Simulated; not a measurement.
# K2Se8Re2Si2, PBEsol: a self-consistent calculation at fixed positions

Program: an electronic-structure code (development build), plane waves with its own PAW datasets. The cell is a known structure type with other elements put in, at an estimated volume. It was generated, and needn't be a real material.

## Input

Lengths are in Å, energies in eV and positions fractional. Keys for the starting density, mixing and convergence are left out.

```yaml
crystal:
  lattice:
    - [6.509379, 0.0, 0.0]
    - [0.0, 6.579872, 0.0]
    - [-2.609608, 0.0, 8.26102]
  atoms:
    - { symbol: K, position: [0.7217, 0.25, 0.9329] }
    - { symbol: K, position: [0.2783, 0.75, 0.0671] }
    - { symbol: Se, position: [0.0005, 0.9982, 0.2732] }
    - { symbol: Se, position: [0.9995, 0.4982, 0.7268] }
    - { symbol: Se, position: [0.9995, 0.0018, 0.7268] }
    - { symbol: Se, position: [0.0005, 0.5018, 0.2732] }
    - { symbol: Re, position: [0.76945, 0.25, 0.44972] }
    - { symbol: Re, position: [0.23055, 0.75, 0.55028] }
    - { symbol: Si, position: [0.212, 0.25, 0.3124] }
    - { symbol: Si, position: [0.788, 0.75, 0.6876] }
    - { symbol: Se, position: [0.4082, 0.25, 0.1634] }
    - { symbol: Se, position: [0.5918, 0.75, 0.8366] }
    - { symbol: Se, position: [0.3908, 0.25, 0.5621] }
    - { symbol: Se, position: [0.6092, 0.75, 0.4379] }
kpoints:
  mp_grid: { grid: [3, 3, 2], shift: [0.0, 0.5, 0.5] }
magnetization:
  spin_polarized: false
scf:
  occupations: { method: fermi_dirac }
  lower_state_search: "off"
hamiltonian:
  pseudopotentials: { kind: paw }
  xc: pbesol
basis:
  ecutwfc: 420
```

## Result

- Free energy: -69140.7284 eV per cell, -4938.6235 eV per atom (its zero depends on the PAW datasets)
- Energy extrapolated to zero smearing: -69140.5828 eV per cell
- Valence electrons: 184
- k-points at the start of the run: 6
- Spin: not polarised

Electrons near each atom are the smooth valence density's integral over a sphere (radii in Å: K 1.40, Se 1.40, Re 1.40, Si 1.40). The spheres may overlap, only waves up to 11 Å⁻¹ are summed, and the values aren't ionic charges.

| Atom | Electrons |
|---|---|
| K 1 | 7.81 |
| K 2 | 7.81 |
| Se 3 | 15.14 |
| Se 4 | 15.14 |
| Se 5 | 15.14 |
| Se 6 | 15.14 |
| Re 7 | 13.00 |
| Re 8 | 13.00 |
| Si 9 | 4.69 |
| Si 10 | 4.69 |
| Se 11 | 15.21 |
| Se 12 | 15.21 |
| Se 13 | 15.06 |
| Se 14 | 15.06 |

Long-wave Fourier components of the smooth valence density, as its integral over the cell times exp(-iG·r), in electrons:

| h k l | d, Å | Re | Im |
|---|---|---|---|
| 0 0 1 | 8.261 | -35.0 | 0.00 |
| 1 0 0 | 6.207 | 12.9 | 0.00 |
| 1 0 -1 | 5.886 | 3.82 | 0.00 |
| 0 1 1 | 5.147 | -18.9 | 0.00 |
| 0 1 -1 | 5.147 | 18.9 | 0.00 |
| 1 1 0 | 4.515 | -0.37 | 0.00 |
| 1 -1 0 | 4.515 | 0.37 | 0.00 |
| 1 1 -1 | 4.387 | -8.62 | 0.00 |
| 1 -1 -1 | 4.387 | 8.62 | 0.00 |
| 1 0 1 | 4.370 | -13.7 | 0.00 |
| 0 0 2 | 4.130 | -20.1 | 0.00 |
| 1 0 -2 | 4.046 | -10.4 | 0.00 |
| 1 1 1 | 3.640 | 9.24 | 0.00 |
| 1 -1 1 | 3.640 | -9.24 | 0.00 |

This state isn't known to be the ground state.
